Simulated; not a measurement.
# MnO4, LDA: a self-consistent calculation at fixed positions

Program: an electronic-structure code (development build), plane waves with its own PAW datasets. The system is an isolated atom, molecule or cluster in a periodic box.

## Input

Lengths are in Å, energies in eV and positions fractional. Keys for the starting density, mixing and convergence are left out.

```yaml
crystal:
  lattice:
    - [14.705897, 0.0, 0.0]
    - [0.0, 14.130163, 0.0]
    - [0.0, 0.0, 14.253767]
  atoms:
    - { symbol: Mn, position: [0.501624065, 0.498247414, 0.499040313], spin: 4.5 }
    - { symbol: O, position: [0.572491107, 0.578850775, 0.577346345] }
    - { symbol: O, position: [0.404661264, 0.508541501, 0.582502846] }
    - { symbol: O, position: [0.431949656, 0.421149225, 0.426060789] }
    - { symbol: O, position: [0.595338736, 0.488437587, 0.417497154] }
kpoints:
  mp_grid: { grid: [1, 1, 1], shift: [0.0, 0.0, 0.0] }
magnetization:
  spin_polarized: true
scf:
  occupations: { method: fermi_dirac }
hamiltonian:
  pseudopotentials: { kind: paw }
  xc: lda
basis:
  ecutwfc: 420
```

## Result

- Free energy: -6047.8464 eV per cell, -1209.5693 eV per atom (its zero depends on the PAW datasets)
- Energy extrapolated to zero smearing: -6047.7598 eV per cell
- Valence electrons: 39
- k-points at the start of the run: 1
- Spin: collinear
- Total spin moment of the cell: about -1.0 μB

Electrons near each atom are the smooth valence density's integral over a sphere (radii in Å: Mn 1.40, O 0.95). The spheres may overlap, only waves up to 11 Å⁻¹ are summed, and the values aren't ionic charges. The spin moments are the program's own, from other spheres that don't overlap.

| Atom | Electrons | Spin moment, μB |
|---|---|---|
| Mn 1 | 15.43 | 1.80 |
| O 2 | 5.24 | -0.87 |
| O 3 | 5.27 | -0.76 |
| O 4 | 5.30 | -0.61 |
| O 5 | 5.31 | -0.53 |

Long-wave Fourier components of the smooth valence density, as its integral over the cell times exp(-iG·r), in electrons:

| h k l | d, Å | Re | Im |
|---|---|---|---|
| 1 0 0 | 14.706 | -35.1 | 0.30 |
| 0 0 1 | 14.254 | -35.4 | 0.02 |
| 0 1 0 | 14.130 | -36.8 | -0.28 |
| 1 0 1 | 10.235 | 33.0 | -0.23 |
| 1 0 -1 | 10.235 | 31.0 | -0.27 |
| 1 1 0 | 10.189 | 31.1 | 0.01 |
| 1 -1 0 | 10.189 | 35.2 | -0.56 |
| 0 1 1 | 10.035 | 30.5 | 0.27 |
| 0 1 -1 | 10.035 | 36.4 | 0.29 |
| 1 1 1 | 8.289 | -27.1 | -0.17 |
| 1 1 -1 | 8.289 | -29.9 | 0.05 |
| 1 -1 1 | 8.289 | -35.9 | 0.58 |
| 1 -1 -1 | 8.289 | -28.1 | 0.46 |
| 2 0 0 | 7.353 | 24.9 | -0.48 |

A later search on this cell and these settings reached a state 12 meV per atom lower, so the state above isn't the ground state.
